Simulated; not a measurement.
# Sn4Au2Cu2, r2SCAN with spin-orbit coupling: a self-consistent calculation at fixed positions

Program: an electronic-structure code (development build), plane waves with its own PAW datasets. The cell is a known structure type with other elements put in, then strained and with its atoms displaced. It was generated, and needn't be a real material.

## Input

Lengths are in Å, energies in eV and positions fractional. Keys for the starting density, mixing and convergence are left out.

```yaml
crystal:
  lattice:
    - [4.435565, 0.006278, 0.000502]
    - [2.204354, -9.458965, -0.000931]
    - [-0.000497, -0.000547, -4.377452]
  atoms:
    - { symbol: Sn, position: [0.061353, 0.910049, 0.761067] }
    - { symbol: Sn, position: [0.907362, 0.108074, 0.294195] }
    - { symbol: Au, position: [0.392673, 0.234549, 0.769154] }
    - { symbol: Au, position: [0.593639, 0.782497, 0.290265] }
    - { symbol: Sn, position: [0.777753, 0.498609, 0.721222] }
    - { symbol: Sn, position: [0.199989, 0.529649, 0.221064] }
    - { symbol: Cu, position: [0.159959, 0.635826, 0.765334] }
    - { symbol: Cu, position: [0.875592, 0.332976, 0.215098] }
kpoints:
  mp_grid: { grid: [4, 2, 4], shift: [0.0, 0.5, 0.0] }
magnetization:
  noncollinear: true
  spin_orbit: true
scf:
  occupations: { method: gaussian, width: 0.0818 }
hamiltonian:
  pseudopotentials: { kind: paw_fr }
  xc: r2scan
basis:
  ecutwfc: 500
```

## Result

- Free energy: -63645.3338 eV per cell, -7955.6667 eV per atom (its zero depends on the PAW datasets)
- Energy extrapolated to zero smearing: -63645.3230 eV per cell
- Valence electrons: 132
- k-points at the start of the run: 16
- Spin: spinor wavefunctions, with every site's spin moment under 0.01 μB

Electrons near each atom are the smooth valence density's integral over a sphere (radii in Å: Sn 1.40, Au 1.40, Cu 1.40). The spheres may overlap, only waves up to 11 Å⁻¹ are summed, and the values aren't ionic charges.

| Atom | Electrons |
|---|---|
| Sn 1 | 12.15 |
| Sn 2 | 12.34 |
| Au 3 | 17.67 |
| Au 4 | 17.67 |
| Sn 5 | 12.35 |
| Sn 6 | 12.45 |
| Cu 7 | 18.97 |
| Cu 8 | 18.80 |

Long-wave Fourier components of the smooth valence density, as its integral over the cell times exp(-iG·r), in electrons:

| h k l | d, Å | Re | Im |
|---|---|---|---|
| 0 1 0 | 9.462 | -20.6 | -1.29 |
| 0 2 0 | 4.731 | -12.4 | -3.55 |
| 0 0 1 | 4.378 | 1.13 | 1.06 |
| 1 0 0 | 4.321 | 20.0 | -1.19 |
| 1 1 0 | 4.316 | 5.49 | 1.01 |
| 0 1 1 | 3.973 | -12.4 | -8.06 |
| 0 1 -1 | 3.973 | 2.67 | -1.23 |
| 1 -1 0 | 3.633 | -16.1 | 8.08 |
| 1 2 0 | 3.623 | 1.17 | -3.88 |
| 0 2 1 | 3.213 | 14.9 | 8.88 |
| 0 2 -1 | 3.213 | -16.4 | -4.77 |
| 0 3 0 | 3.154 | -3.83 | 15.2 |
| 1 0 -1 | 3.076 | -24.8 | -3.79 |
| 1 0 1 | 3.075 | 31.3 | -8.02 |

This state isn't known to be the ground state.
